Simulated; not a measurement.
# Li2PbSiS4, a composed functional: a self-consistent calculation at fixed positions

Program: an electronic-structure code (development build), plane waves with its own PAW datasets. The cell is strained, with displaced atoms. It was generated, and needn't be a real material.

## Input

Lengths are in Å, energies in eV and positions fractional. Keys for the starting density, mixing and convergence are left out.

```yaml
crystal:
  lattice:
    - [-3.236648, 3.216957, 3.849198]
    - [3.254804, -3.265866, 3.905236]
    - [3.215289, 3.244507, -3.890065]
  atoms:
    - { symbol: Li, position: [0.740206, 0.239554, 0.474346] }
    - { symbol: Li, position: [0.250339, 0.743639, 0.509945] }
    - { symbol: Pb, position: [0.52095, 0.523064, 0.01216] }
    - { symbol: Si, position: [0.037392, 0.028331, 0.050969] }
    - { symbol: S, position: [0.325434, 0.335482, 0.362873] }
    - { symbol: S, position: [0.625227, 0.023021, 0.99142] }
    - { symbol: S, position: [0.992809, 0.002316, 0.665565] }
    - { symbol: S, position: [0.069626, 0.660368, 0.023282] }
kpoints:
  mp_grid: { grid: [4, 4, 4], shift: [0.0, 0.5, 0.0] }
magnetization:
  spin_polarized: false
scf:
  occupations: { method: gaussian, width: 0.1376 }
  lower_state_search: "off"
hamiltonian:
  pseudopotentials: { kind: paw }
  xc: { exchange: pbe, correlation: vwn5 }
basis:
  ecutwfc: 420
```

## Result

- Free energy: -16751.7013 eV per cell, -2093.9627 eV per atom (its zero depends on the PAW datasets)
- Energy extrapolated to zero smearing: -16751.7013 eV per cell
- Valence electrons: 48
- k-points at the start of the run: 32
- Spin: not polarised

Electrons near each atom are the smooth valence density's integral over a sphere (radii in Å: Li 1.40, Pb 1.40, Si 1.40, S 1.32). The spheres may overlap, only waves up to 11 Å⁻¹ are summed, and the values aren't ionic charges.

| Atom | Electrons |
|---|---|
| Li 1 | 2.77 |
| Li 2 | 2.88 |
| Pb 3 | 11.80 |
| Si 4 | 4.43 |
| S 5 | 5.81 |
| S 6 | 5.42 |
| S 7 | 5.48 |
| S 8 | 5.44 |

Long-wave Fourier components of the smooth valence density, as its integral over the cell times exp(-iG·r), in electrons:

| h k l | d, Å | Re | Im |
|---|---|---|---|
| 0 1 -1 | 4.995 | -4.21 | 0.47 |
| 0 1 0 | 4.979 | -3.74 | 0.35 |
| 1 0 -1 | 4.957 | -5.01 | -0.08 |
| 1 0 0 | 4.933 | -4.97 | -1.70 |
| 1 -1 0 | 4.587 | 9.40 | 0.91 |
| 0 0 1 | 4.557 | 11.4 | -1.62 |
| 1 1 -1 | 3.877 | 0.50 | -2.32 |
| 1 -1 -1 | 3.235 | 4.79 | 0.19 |
| 1 -1 1 | 3.231 | 4.05 | -0.35 |
| 0 2 -1 | 2.979 | 11.3 | -9.76 |
| 1 1 -2 | 2.961 | 10.6 | 7.31 |
| 1 1 0 | 2.945 | 10.8 | 4.93 |
| 2 0 -1 | 2.943 | 12.0 | -10.9 |
| 1 -2 1 | 2.727 | -7.08 | 4.23 |

This state isn't known to be the ground state.
